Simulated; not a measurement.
# Sn6Gd2, a composed functional: a self-consistent calculation at fixed positions

Program: an electronic-structure code (development build), plane waves with its own PAW datasets. The cell is a slab in vacuum. It was generated, and needn't be a real material.

## Input

Lengths are in Å, energies in eV and positions fractional. Keys for the starting density, mixing and convergence are left out.

```yaml
crystal:
  lattice:
    - [4.757929, 0.0, 0.0]
    - [0.018108, -4.727288, 0.0]
    - [0.0, 0.0, 24.39632541]
  atoms:
    - { symbol: Sn, position: [0.499573, 0.504027, 0.34841313], spin: 0.0 }
    - { symbol: Sn, position: [0.558295, 0.50905, 0.53654319], spin: 0.0 }
    - { symbol: Sn, position: [0.526691, 0.005394, 0.45205024], spin: 0.0 }
    - { symbol: Sn, position: [0.549632, 0.979645, 0.64333151], spin: 0.0 }
    - { symbol: Sn, position: [0.981254, 0.482884, 0.44948189], spin: 0.0 }
    - { symbol: Sn, position: [0.042323, 0.504125, 0.65158687], spin: 0.0 }
    - { symbol: Gd, position: [0.005896, 0.017467, 0.34984832], spin: 7.0 }
    - { symbol: Gd, position: [0.031116, 0.000905, 0.5506256], spin: -7.0 }
kpoints:
  mp_grid: { grid: [4, 4, 1], shift: [0.0, 0.5, 0.0] }
magnetization:
  spin_polarized: true
scf:
  occupations: { method: fermi_dirac, width: 0.0141 }
hamiltonian:
  pseudopotentials: { kind: paw }
  xc: { exchange: { rpw86: 0.58, slater: 0.42 }, correlation: pbesol }
efield:
  axis: 3
  dipole_correction: true
basis:
  ecutwfc: 420
```

## Result

- Free energy: -54395.3225 eV per cell, -6799.4153 eV per atom (its zero depends on the PAW datasets)
- Energy extrapolated to zero smearing: -54395.3194 eV per cell
- Valence electrons: 120
- k-points at the start of the run: 8
- Spin: collinear
- Total spin moment of the cell: about -0.2 μB

Electrons near each atom are the smooth valence density's integral over a sphere (radii in Å: Sn 1.40, Gd 1.40). The spheres may overlap, only waves up to 11 Å⁻¹ are summed, and the values aren't ionic charges. The spin moments are the program's own, from other spheres that don't overlap.

| Atom | Electrons | Spin moment, μB |
|---|---|---|
| Sn 1 | 12.20 | -0.06 |
| Sn 2 | 12.26 | 0.01 |
| Sn 3 | 12.23 | -0.01 |
| Sn 4 | 12.13 | -0.03 |
| Sn 5 | 12.24 | -0.01 |
| Sn 6 | 12.09 | -0.02 |
| Gd 7 | 15.64 | 6.89 |
| Gd 8 | 15.71 | -6.96 |

Long-wave Fourier components of the smooth valence density, as its integral over the cell times exp(-iG·r), in electrons:

| h k l | d, Å | Re | Im |
|---|---|---|---|
| 0 0 1 | 24.396 | -92.0 | -3.26 |
| 0 0 2 | 12.198 | 30.6 | 2.72 |
| 0 0 3 | 8.132 | 17.1 | 1.38 |
| 0 0 4 | 6.099 | -22.4 | -5.25 |
| 0 0 5 | 4.879 | -3.53 | 5.55 |
| 1 0 0 | 4.758 | 6.44 | 4.28 |
| 0 1 0 | 4.727 | 5.69 | -0.56 |
| 1 0 1 | 4.670 | -4.27 | -4.26 |
| 1 0 -1 | 4.670 | -4.60 | -4.30 |
| 0 1 1 | 4.641 | -7.68 | 0.14 |
| 0 1 -1 | 4.641 | -1.91 | 1.13 |
| 1 0 2 | 4.433 | -0.53 | 3.79 |
| 1 0 -2 | 4.433 | 0.60 | 4.35 |
| 0 1 2 | 4.408 | 5.96 | -1.92 |

This state isn't known to be the ground state.
